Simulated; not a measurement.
# Bi2Li2F8, a composed functional: a self-consistent calculation at fixed positions

Program: an electronic-structure code (development build), plane waves with its own PAW datasets. The cell is a known structure type with other elements put in, at an estimated volume, with no exact symmetry. It was generated, and needn't be a real material.

## Input

Lengths are in Å, energies in eV and positions fractional. Keys for the starting density, mixing and convergence are left out.

```yaml
crystal:
  lattice:
    - [0.00077291, 5.33430018, -0.00030293]
    - [5.33191703, 0.00077291, 0.00026669]
    - [2.66606117, 2.6678606, -5.69387532]
  atoms:
    - { symbol: Bi, position: [0.987962, 0.982355, 0.009292] }
    - { symbol: Bi, position: [0.746547, 0.269885, 0.501503] }
    - { symbol: Li, position: [0.474786, 0.475911, 0.995867] }
    - { symbol: Li, position: [0.22758, 0.70996, 0.512864] }
    - { symbol: F, position: [0.342503, 0.401245, 0.654705] }
    - { symbol: F, position: [0.131549, 0.249783, 0.178377] }
    - { symbol: F, position: [0.030422, 0.952989, 0.653726] }
    - { symbol: F, position: [0.702131, 0.594945, 0.152611] }
    - { symbol: F, position: [0.433455, 0.838344, 0.859795] }
    - { symbol: F, position: [0.596908, 0.012287, 0.345517] }
    - { symbol: F, position: [0.732164, 0.284949, 0.82071] }
    - { symbol: F, position: [0.030482, 0.644001, 0.342114] }
kpoints:
  mp_grid: { grid: [4, 4, 3], shift: [0.0, 0.0, 0.5] }
magnetization:
  spin_polarized: false
scf:
  occupations: { method: methfessel_paxton, width: 0.0195 }
  lower_state_search: "off"
hamiltonian:
  pseudopotentials: { kind: paw }
  xc:
    exchange: { pbe: { weight: 1.0, kappa: 0.756, mu: 0.2345 } }
    correlation: pbe
basis:
  ecutwfc: 420
```

## Result

- Free energy: -31734.1826 eV per cell, -2644.5152 eV per atom (its zero depends on the PAW datasets)
- Energy extrapolated to zero smearing: -31734.1826 eV per cell
- Valence electrons: 92
- k-points at the start of the run: 26
- Spin: not polarised

Electrons near each atom are the smooth valence density's integral over a sphere (radii in Å: Bi 1.40, Li 1.40, F 0.96). The spheres may overlap, only waves up to 11 Å⁻¹ are summed, and the values aren't ionic charges.

| Atom | Electrons |
|---|---|
| Bi 1 | 12.45 |
| Bi 2 | 12.63 |
| Li 3 | 3.55 |
| Li 4 | 3.47 |
| F 5 | 6.73 |
| F 6 | 6.71 |
| F 7 | 6.69 |
| F 8 | 6.71 |
| F 9 | 6.69 |
| F 10 | 6.69 |
| F 11 | 6.73 |
| F 12 | 6.75 |

Long-wave Fourier components of the smooth valence density, as the integral over the cell of the density times exp(-iG·r), in electrons:

| h k l | d, Å | Re | Im |
|---|---|---|---|
| 0 0 1 | 5.694 | -1.16 | -0.67 |
| 1 0 1 | 4.831 | 7.93 | -10.3 |
| 1 0 0 | 4.830 | 8.41 | 10.2 |
| 0 1 0 | 4.829 | 6.90 | -8.82 |
| 0 1 1 | 4.829 | 11.0 | 12.0 |
| 1 1 1 | 3.772 | -1.17 | 5.41 |
| 1 -1 0 | 3.771 | -0.23 | -1.16 |
| 1 1 2 | 3.144 | 16.1 | -2.33 |
| 1 1 0 | 3.144 | 17.2 | 1.33 |
| 1 -1 1 | 3.144 | 17.9 | 1.99 |
| 1 -1 -1 | 3.143 | 18.8 | 2.75 |
| 1 0 2 | 3.093 | -3.37 | -4.04 |
| 1 0 -1 | 3.093 | -2.59 | 4.21 |
| 0 1 -1 | 3.092 | 1.13 | 2.26 |

This state isn't known to be the ground state.
